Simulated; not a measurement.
# Cu8Si8Sr4B, r2SCAN: a self-consistent calculation at fixed positions

Program: an electronic-structure code (development build), plane waves with its own PAW datasets. The cell is a crystal's, with a point defect. It was generated, and needn't be a real material.

## Input

Lengths are in Å, energies in eV and positions fractional. Keys for the starting density, mixing and convergence are left out.

```yaml
crystal:
  lattice:
    - [2.146746, 6.428158, 5.102002]
    - [6.431343, -2.141089, 5.103682]
    - [2.146317, 2.145321, -5.1051]
  atoms:
    - { symbol: Cu, position: [0.376923, 0.441538, 0.313121] }
    - { symbol: Cu, position: [0.374081, 0.937205, 0.809248] }
    - { symbol: Cu, position: [0.875935, 0.187519, 0.562176] }
    - { symbol: Cu, position: [0.873218, 0.685898, 0.065707] }
    - { symbol: Cu, position: [0.125002, 0.312317, 0.936385] }
    - { symbol: Cu, position: [0.122085, 0.813965, 0.439777] }
    - { symbol: Cu, position: [0.628583, 0.059468, 0.182053] }
    - { symbol: Cu, position: [0.626952, 0.559111, 0.68312] }
    - { symbol: Si, position: [0.193506, 0.097408, 0.527461] }
    - { symbol: Si, position: [0.189666, 0.596615, 0.027831] }
    - { symbol: Si, position: [0.688521, 0.344598, 0.283502] }
    - { symbol: Si, position: [0.694367, 0.842343, 0.778373] }
    - { symbol: Si, position: [0.311188, 0.150083, 0.222993] }
    - { symbol: Si, position: [0.309536, 0.656083, 0.722283] }
    - { symbol: Si, position: [0.804977, 0.410037, 0.976226] }
    - { symbol: Si, position: [0.820118, 0.905096, 0.478139] }
    - { symbol: Sr, position: [0.996682, 0.002442, 0.9998] }
    - { symbol: Sr, position: [0.002677, 0.506281, 0.507063] }
    - { symbol: Sr, position: [0.498356, 0.250352, 0.748928] }
    - { symbol: Sr, position: [0.499828, 0.746149, 0.253534] }
    - { symbol: B, position: [0.369337, 0.061013, 0.441994] }
kpoints:
  mp_grid: { grid: [3, 3, 3], shift: [0.0, 0.0, 0.0] }
magnetization:
  spin_polarized: false
scf:
  occupations: { method: gaussian, width: 0.023 }
  lower_state_search: "off"
hamiltonian:
  pseudopotentials: { kind: paw }
  xc: r2scan
basis:
  ecutwfc: 500
```

## Result

- Free energy: -72540.1032 eV per cell, -3454.2906 eV per atom (its zero depends on the PAW datasets)
- Energy extrapolated to zero smearing: -72540.1019 eV per cell
- Valence electrons: 227
- k-points at the start of the run: 14
- Spin: not polarised

Electrons near each atom are the smooth valence density's integral over a sphere (radii in Å: Cu 1.40, Si 1.40, Sr 1.40, B 1.15). The spheres may overlap, only waves up to 11 Å⁻¹ are summed, and the values aren't ionic charges.

| Atom | Electrons |
|---|---|
| Cu 1 | 18.57 |
| Cu 2 | 18.55 |
| Cu 3 | 18.56 |
| Cu 4 | 18.58 |
| Cu 5 | 18.54 |
| Cu 6 | 18.60 |
| Cu 7 | 18.54 |
| Cu 8 | 18.59 |
| Si 9 | 4.23 |
| Si 10 | 3.37 |
| Si 11 | 3.37 |
| Si 12 | 3.35 |
| Si 13 | 4.02 |
| Si 14 | 3.37 |
| Si 15 | 3.35 |
| Si 16 | 3.37 |
| Sr 17 | 8.07 |
| Sr 18 | 8.07 |
| Sr 19 | 8.14 |
| Sr 20 | 8.14 |
| B 21 | 3.77 |

Long-wave Fourier components of the smooth valence density, as its integral over the cell times exp(-iG·r), in electrons:

| h k l | d, Å | Re | Im |
|---|---|---|---|
| 1 0 0 | 7.902 | -1.26 | -1.20 |
| 0 1 0 | 7.536 | 2.01 | -0.31 |
| 1 1 0 | 6.683 | -1.31 | -1.05 |
| 0 0 1 | 5.594 | -3.21 | -0.26 |
| 0 1 -1 | 5.331 | -2.35 | 0.38 |
| 1 1 -1 | 5.104 | -105 | 1.36 |
| 1 -1 0 | 4.721 | 0.12 | -2.36 |
| 1 0 -1 | 4.643 | 0.89 | 1.26 |
| 1 0 1 | 4.492 | 1.71 | 2.99 |
| 2 1 0 | 4.110 | -0.29 | 2.57 |
| 0 1 1 | 3.954 | 12.7 | -0.30 |
| 1 2 0 | 3.954 | 9.70 | -0.26 |
| 1 -1 1 | 3.952 | 13.3 | 2.32 |
| 2 0 0 | 3.951 | 12.4 | 2.55 |

This state isn't known to be the ground state.
